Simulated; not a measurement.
# Cs2I4H6, r2SCAN: a self-consistent calculation at fixed positions

Program: an electronic-structure code (development build), plane waves with its own PAW datasets. The cell is a known structure type with other elements put in, then strained and with its atoms displaced. It was generated, and needn't be a real material.

## Input

Lengths are in Å, energies in eV and positions fractional. Keys for the starting density, mixing and convergence are left out.

```yaml
crystal:
  lattice:
    - [-0.120632, 5.711672, -0.073322]
    - [5.475414, -0.120632, 0.032143]
    - [2.620656, 2.92494, -9.620119]
  atoms:
    - { symbol: Cs, position: [0.877331, 0.121776, 0.749682] }
    - { symbol: Cs, position: [0.126029, 0.876063, 0.24692] }
    - { symbol: I, position: [0.704573, 0.453273, 0.091348] }
    - { symbol: I, position: [0.456051, 0.701126, 0.589457] }
    - { symbol: I, position: [0.298218, 0.543162, 0.908106] }
    - { symbol: I, position: [0.53775, 0.299765, 0.414194] }
    - { symbol: H, position: [0.624554, 0.373241, 0.246783] }
    - { symbol: H, position: [0.376805, 0.621018, 0.749092] }
    - { symbol: H, position: [0.492249, 0.499882, 0.00124] }
    - { symbol: H, position: [0.500713, 0.005521, 0.498709] }
    - { symbol: H, position: [0.002217, 0.498542, 0.999875] }
    - { symbol: H, position: [0.499126, 0.505829, 0.498001] }
kpoints:
  mp_grid: { grid: [4, 4, 2], shift: [0.0, 0.0, 0.0] }
magnetization:
  spin_polarized: false
scf:
  occupations: { method: fermi_dirac }
  lower_state_search: "off"
hamiltonian:
  pseudopotentials: { kind: paw }
  xc: r2scan
basis:
  ecutwfc: 500
```

## Result

- Free energy: -41562.5185 eV per cell, -3463.5432 eV per atom (its zero depends on the PAW datasets)
- Energy extrapolated to zero smearing: -41562.4573 eV per cell
- Valence electrons: 92
- k-points at the start of the run: 20
- Spin: not polarised

Electrons near each atom are the smooth valence density's integral over a sphere (radii in Å: Cs 1.40, I 1.40, H 0.66). The spheres may overlap, only waves up to 11 Å⁻¹ are summed, and the values aren't ionic charges.

| Atom | Electrons |
|---|---|
| Cs 1 | 6.66 |
| Cs 2 | 6.66 |
| I 3 | 15.61 |
| I 4 | 15.68 |
| I 5 | 15.62 |
| I 6 | 15.66 |
| H 7 | 0.96 |
| H 8 | 0.98 |
| H 9 | 0.80 |
| H 10 | 0.85 |
| H 11 | 0.82 |
| H 12 | 0.92 |

Long-wave Fourier components of the smooth valence density, as its integral over the cell times exp(-iG·r), in electrons:

| h k l | d, Å | Re | Im |
|---|---|---|---|
| 0 0 1 | 9.597 | -0.29 | 0.35 |
| 1 0 1 | 5.509 | 29.5 | 0.13 |
| 1 0 0 | 5.431 | -29.9 | -0.60 |
| 0 1 0 | 5.277 | -29.8 | -0.26 |
| 0 1 1 | 5.247 | -28.0 | -0.13 |
| 0 0 2 | 4.798 | 13.7 | -0.52 |
| 1 0 2 | 4.314 | -5.43 | -0.17 |
| 1 0 -1 | 4.205 | 5.65 | 0.58 |
| 0 1 -1 | 4.181 | -4.64 | 0.03 |
| 0 1 2 | 4.136 | -5.69 | -0.85 |
| 1 -1 0 | 4.037 | 1.80 | 0.08 |
| 1 1 1 | 3.867 | -0.36 | 0.02 |
| 1 -1 1 | 3.757 | -36.0 | 0.19 |
| 1 -1 -1 | 3.686 | 33.8 | -0.14 |

This state isn't known to be the ground state.
